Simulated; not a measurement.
# Yb2Zn2Sn2, PBE: a self-consistent calculation at fixed positions

Program: an electronic-structure code (development build), plane waves with its own PAW datasets. The cell matches entry 1527807 of the Crystallography Open Database, at 1.041 times its volume per atom.

## Input

Lengths are in Å, energies in eV and positions fractional. Keys for the starting density, mixing and convergence are left out.

```yaml
crystal:
  lattice:
    - [2.35591, 4.080554, 0.0]
    - [-2.35591, 4.080554, 0.0]
    - [0.0, 0.0, 7.57702]
  atoms:
    - { symbol: Yb, position: [0.0, 0.0, 0.25] }
    - { symbol: Yb, position: [0.0, 0.0, 0.75] }
    - { symbol: Zn, position: [0.3333, 0.3334, 0.0619] }
    - { symbol: Zn, position: [0.6666, 0.6667, 0.5619] }
    - { symbol: Sn, position: [0.3333, 0.3334, 0.4778] }
    - { symbol: Sn, position: [0.6666, 0.6667, 0.9778] }
kpoints:
  mp_grid: { grid: [5, 5, 3], shift: [0.0, 0.0, 0.5] }
magnetization:
  spin_polarized: false
scf:
  occupations: { method: fermi_dirac }
  lower_state_search: "off"
hamiltonian:
  pseudopotentials: { kind: paw }
  xc: pbe
basis:
  ecutwfc: 420
```

## Result

- Free energy: -46279.6658 eV per cell, -7713.2776 eV per atom (its zero depends on the PAW datasets)
- Energy extrapolated to zero smearing: -46279.5867 eV per cell
- Valence electrons: 100
- k-points at the start of the run: 24
- Spin: not polarised

Electrons near each atom are the smooth valence density's integral over a sphere (radii in Å: Yb 1.40, Zn 1.40, Sn 1.40). The spheres may overlap, only waves up to 11 Å⁻¹ are summed, and the values aren't ionic charges.

| Atom | Electrons |
|---|---|
| Yb 1 | 22.05 |
| Yb 2 | 22.05 |
| Zn 3 | 11.21 |
| Zn 4 | 11.21 |
| Sn 5 | 12.33 |
| Sn 6 | 12.33 |

Long-wave Fourier components of the smooth valence density, as its integral over the cell times exp(-iG·r), in electrons:

| h k l | d, Å | Re | Im |
|---|---|---|---|
| 0 1 0 | 4.081 | 18.2 | 0.01 |
| 1 0 0 | 4.081 | 18.2 | -0.01 |
| 1 1 0 | 4.081 | 18.2 | 0.00 |
| 0 0 2 | 3.788 | -4.80 | -7.93 |
| 0 1 1 | 3.593 | -8.36 | 1.35 |
| 0 1 -1 | 3.593 | 8.37 | 1.35 |
| 1 0 1 | 3.593 | -8.37 | 1.35 |
| 1 0 -1 | 3.593 | 8.36 | 1.35 |
| 1 1 1 | 3.593 | 8.37 | -1.35 |
| 1 1 -1 | 3.593 | -8.37 | -1.35 |
| 0 1 2 | 2.776 | -44.3 | 3.55 |
| 0 1 -2 | 2.776 | -44.3 | -3.54 |
| 1 0 2 | 2.776 | -44.3 | 3.54 |
| 1 0 -2 | 2.776 | -44.3 | -3.55 |

This state isn't known to be the ground state.
